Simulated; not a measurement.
# Bi4Cl4S4, r2SCAN: a self-consistent calculation at fixed positions

Program: an electronic-structure code (development build), plane waves with its own PAW datasets. The cell is a slab in vacuum. It was generated, and needn't be a real material.

## Input

Lengths are in Å, energies in eV and positions fractional. Keys for the starting density, mixing and convergence are left out.

```yaml
crystal:
  lattice:
    - [7.69075, 0.0, 0.0]
    - [-0.435798, 10.785236, 0.0]
    - [0.0, 0.0, 19.90770094]
  atoms:
    - { symbol: Bi, position: [0.155486, 0.058226, 0.51074658] }
    - { symbol: Bi, position: [0.895177, 0.738932, 0.55471388] }
    - { symbol: Bi, position: [0.656838, 0.241962, 0.552692] }
    - { symbol: Bi, position: [0.367603, 0.565833, 0.51330736] }
    - { symbol: Cl, position: [0.509628, 0.764821, 0.44902614] }
    - { symbol: Cl, position: [0.517016, 0.185801, 0.42717909] }
    - { symbol: Cl, position: [0.00085, 0.685276, 0.42697045] }
    - { symbol: Cl, position: [0.015525, 0.249092, 0.43935707] }
    - { symbol: S, position: [0.795397, 0.977207, 0.4973104] }
    - { symbol: S, position: [0.238494, 0.836398, 0.56336625] }
    - { symbol: S, position: [0.302443, 0.331703, 0.57302955] }
    - { symbol: S, position: [0.730788, 0.485843, 0.49688274] }
kpoints:
  mp_grid: { grid: [3, 2, 1], shift: [0.0, 0.0, 0.0] }
magnetization:
  spin_polarized: false
scf:
  occupations: { method: fermi_dirac }
  lower_state_search: "off"
hamiltonian:
  pseudopotentials: { kind: paw }
  xc: r2scan
efield:
  axis: 3
  dipole_correction: true
  amplitude: -0.214
basis:
  ecutwfc: 500
```

## Result

- Free energy: -57602.4007 eV per cell, -4800.2001 eV per atom (its zero depends on the PAW datasets)
- Energy extrapolated to zero smearing: -57602.3947 eV per cell
- Valence electrons: 112
- k-points at the start of the run: 4
- Spin: not polarised

Electrons near each atom are the smooth valence density's integral over a sphere (radii in Å: Bi 1.40, Cl 1.28, S 1.32). The spheres may overlap, only waves up to 11 Å⁻¹ are summed, and the values aren't ionic charges.

| Atom | Electrons |
|---|---|
| Bi 1 | 12.47 |
| Bi 2 | 12.50 |
| Bi 3 | 12.47 |
| Bi 4 | 12.45 |
| Cl 5 | 6.12 |
| Cl 6 | 6.06 |
| Cl 7 | 6.07 |
| Cl 8 | 6.11 |
| S 9 | 4.99 |
| S 10 | 5.13 |
| S 11 | 5.07 |
| S 12 | 4.99 |

Long-wave Fourier components of the smooth valence density, as the integral over the cell of the density times exp(-iG·r), in electrons:

| h k l | d, Å | Re | Im |
|---|---|---|---|
| 0 0 1 | 19.908 | -105 | 5.63 |
| 0 1 0 | 10.785 | 0.74 | 0.73 |
| 0 0 2 | 9.954 | 85.6 | -10.4 |
| 0 1 1 | 9.483 | -1.15 | -1.50 |
| 0 1 -1 | 9.483 | -0.44 | -0.38 |
| 1 0 0 | 7.684 | 1.15 | -1.26 |
| 0 1 2 | 7.315 | 1.56 | 2.38 |
| 0 1 -2 | 7.315 | 0.25 | 0.48 |
| 1 0 1 | 7.169 | -0.72 | 1.10 |
| 1 0 -1 | 7.169 | -1.21 | 1.43 |
| 0 0 3 | 6.636 | -59.5 | 13.8 |
| 1 -1 0 | 6.381 | 8.65 | -13.2 |
| 1 1 0 | 6.142 | 13.0 | 10.3 |
| 1 0 2 | 6.083 | 0.38 | -1.27 |

This state isn't known to be the ground state.
